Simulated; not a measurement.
# Hf2Au, r2SCAN with spin-orbit coupling: a self-consistent calculation at fixed positions

Program: an electronic-structure code (development build), plane waves with its own PAW datasets. The cell is strained, with displaced atoms. It was generated, and needn't be a real material.

## Input

Lengths are in Å, energies in eV and positions fractional. Keys for the starting density, mixing and convergence are left out.

```yaml
crystal:
  lattice:
    - [-0.022271, 3.152506, 0.005694]
    - [3.142274, -0.022271, 0.017969]
    - [1.527728, 1.55489, -5.620983]
  atoms:
    - { symbol: Hf, position: [0.340287, 0.465376, 0.311693] }
    - { symbol: Hf, position: [0.670507, 0.72776, 0.661315] }
    - { symbol: Au, position: [0.088489, 0.004619, 0.006044] }
kpoints:
  mp_grid: { grid: [6, 6, 3], shift: [0.5, 0.5, 0.5] }
magnetization:
  noncollinear: true
  spin_orbit: true
scf:
  occupations: { method: fermi_dirac }
hamiltonian:
  pseudopotentials: { kind: paw_fr }
  xc: r2scan
basis:
  ecutwfc: 500
```

## Result

- Free energy: -44554.1704 eV per cell, -14851.3901 eV per atom (its zero depends on the PAW datasets)
- Energy extrapolated to zero smearing: -44554.1537 eV per cell
- Valence electrons: 71
- k-points at the start of the run: 54
- Spin: spinor wavefunctions, with every site's spin moment under 0.01 μB

Electrons near each atom are the smooth valence density's integral over a sphere (radii in Å: Hf 1.40, Au 1.40). The spheres may overlap, only waves up to 11 Å⁻¹ are summed, and the values aren't ionic charges.

| Atom | Electrons |
|---|---|
| Hf 1 | 24.27 |
| Hf 2 | 24.12 |
| Au 3 | 18.22 |

Long-wave Fourier components of the smooth valence density, as the integral over the cell of the density times exp(-iG·r), in electrons:

| h k l | d, Å | Re | Im |
|---|---|---|---|
| 0 0 1 | 5.633 | -4.40 | -2.40 |
| 1 0 0 | 3.039 | -7.75 | -5.72 |
| 0 1 0 | 3.035 | -7.69 | 13.3 |
| 1 0 1 | 3.033 | -8.92 | -7.61 |
| 0 1 1 | 3.017 | 1.37 | 5.25 |
| 0 0 2 | 2.816 | -8.11 | -4.14 |
| 0 1 -1 | 2.423 | 31.2 | -18.0 |
| 1 0 -1 | 2.419 | 37.2 | -8.08 |
| 1 0 2 | 2.410 | 36.3 | -1.53 |
| 0 1 2 | 2.396 | 35.3 | -13.2 |
| 1 -1 0 | 2.241 | 29.7 | 10.3 |
| 1 1 1 | 2.210 | 29.2 | -18.8 |
| 1 -1 1 | 2.086 | 1.18 | -7.98 |
| 1 -1 -1 | 2.079 | -7.56 | -11.0 |

This state isn't known to be the ground state.
